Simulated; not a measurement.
# Yb2O8W2, a composed functional: a self-consistent calculation at fixed positions

Program: an electronic-structure code (development build), plane waves with its own PAW datasets. The cell is a known structure type with other elements put in, at an estimated volume. It was generated, and needn't be a real material.

## Input

Lengths are in Å, energies in eV and positions fractional. Keys for the starting density, mixing and convergence are left out.

```yaml
crystal:
  lattice:
    - [4.881698, 0.0, 0.0]
    - [0.0, 6.008293, 0.0]
    - [-0.002728, 0.0, 5.208192]
  atoms:
    - { symbol: Yb, position: [0.5, 0.6616, 0.25] }
    - { symbol: Yb, position: [0.5, 0.3384, 0.75] }
    - { symbol: O, position: [0.2241, 0.1105, 0.9204] }
    - { symbol: O, position: [0.7759, 0.1105, 0.5796] }
    - { symbol: O, position: [0.7759, 0.8895, 0.0796] }
    - { symbol: O, position: [0.2241, 0.8895, 0.4204] }
    - { symbol: O, position: [0.2644, 0.3772, 0.3953] }
    - { symbol: O, position: [0.7356, 0.3772, 0.1047] }
    - { symbol: O, position: [0.7356, 0.6228, 0.6047] }
    - { symbol: O, position: [0.2644, 0.6228, 0.8953] }
    - { symbol: W, position: [0.0, 0.1786, 0.25] }
    - { symbol: W, position: [0.0, 0.8214, 0.75] }
kpoints:
  mp_grid: { grid: [4, 3, 4], shift: [0.5, 0.0, 0.5] }
magnetization:
  spin_polarized: false
scf:
  occupations: { method: fermi_dirac }
  lower_state_search: "off"
hamiltonian:
  pseudopotentials: { kind: paw }
  xc:
    exchange: { pbe: { weight: 1.0, kappa: 0.455, mu: 0.2458 } }
    correlation: lyp
basis:
  ecutwfc: 420
```

## Result

- Free energy: -52924.3935 eV per cell, -4410.3661 eV per atom (its zero depends on the PAW datasets)
- Energy extrapolated to zero smearing: -52924.2680 eV per cell
- Valence electrons: 124
- k-points at the start of the run: 16
- Spin: not polarised

Electrons near each atom are the smooth valence density's integral over a sphere (radii in Å: Yb 1.40, O 0.95, W 1.40). The spheres may overlap, only waves up to 11 Å⁻¹ are summed, and the values aren't ionic charges.

| Atom | Electrons |
|---|---|
| Yb 1 | 22.50 |
| Yb 2 | 22.50 |
| O 3 | 5.70 |
| O 4 | 5.70 |
| O 5 | 5.70 |
| O 6 | 5.70 |
| O 7 | 5.76 |
| O 8 | 5.76 |
| O 9 | 5.76 |
| O 10 | 5.76 |
| W 11 | 12.60 |
| W 12 | 12.60 |

Long-wave Fourier components of the smooth valence density, as its integral over the cell times exp(-iG·r), in electrons:

| h k l | d, Å | Re | Im |
|---|---|---|---|
| 0 1 0 | 6.008 | -11.4 | 0.00 |
| 1 0 0 | 4.882 | -18.2 | 0.00 |
| 0 1 1 | 3.935 | 13.1 | 0.00 |
| 0 1 -1 | 3.935 | -13.1 | 0.00 |
| 1 1 0 | 3.789 | 30.8 | 0.00 |
| 1 -1 0 | 3.789 | 30.8 | 0.00 |
| 1 1 -1 | 3.064 | 39.6 | 0.00 |
| 1 -1 -1 | 3.064 | -39.6 | 0.00 |
| 1 1 1 | 3.063 | -39.8 | 0.00 |
| 1 -1 1 | 3.063 | 39.8 | 0.00 |
| 0 2 0 | 3.004 | -19.8 | 0.00 |
| 0 0 2 | 2.604 | -29.1 | 0.00 |
| 0 2 1 | 2.602 | -18.7 | 0.00 |
| 0 2 -1 | 2.602 | 18.7 | 0.00 |

This state isn't known to be the ground state.
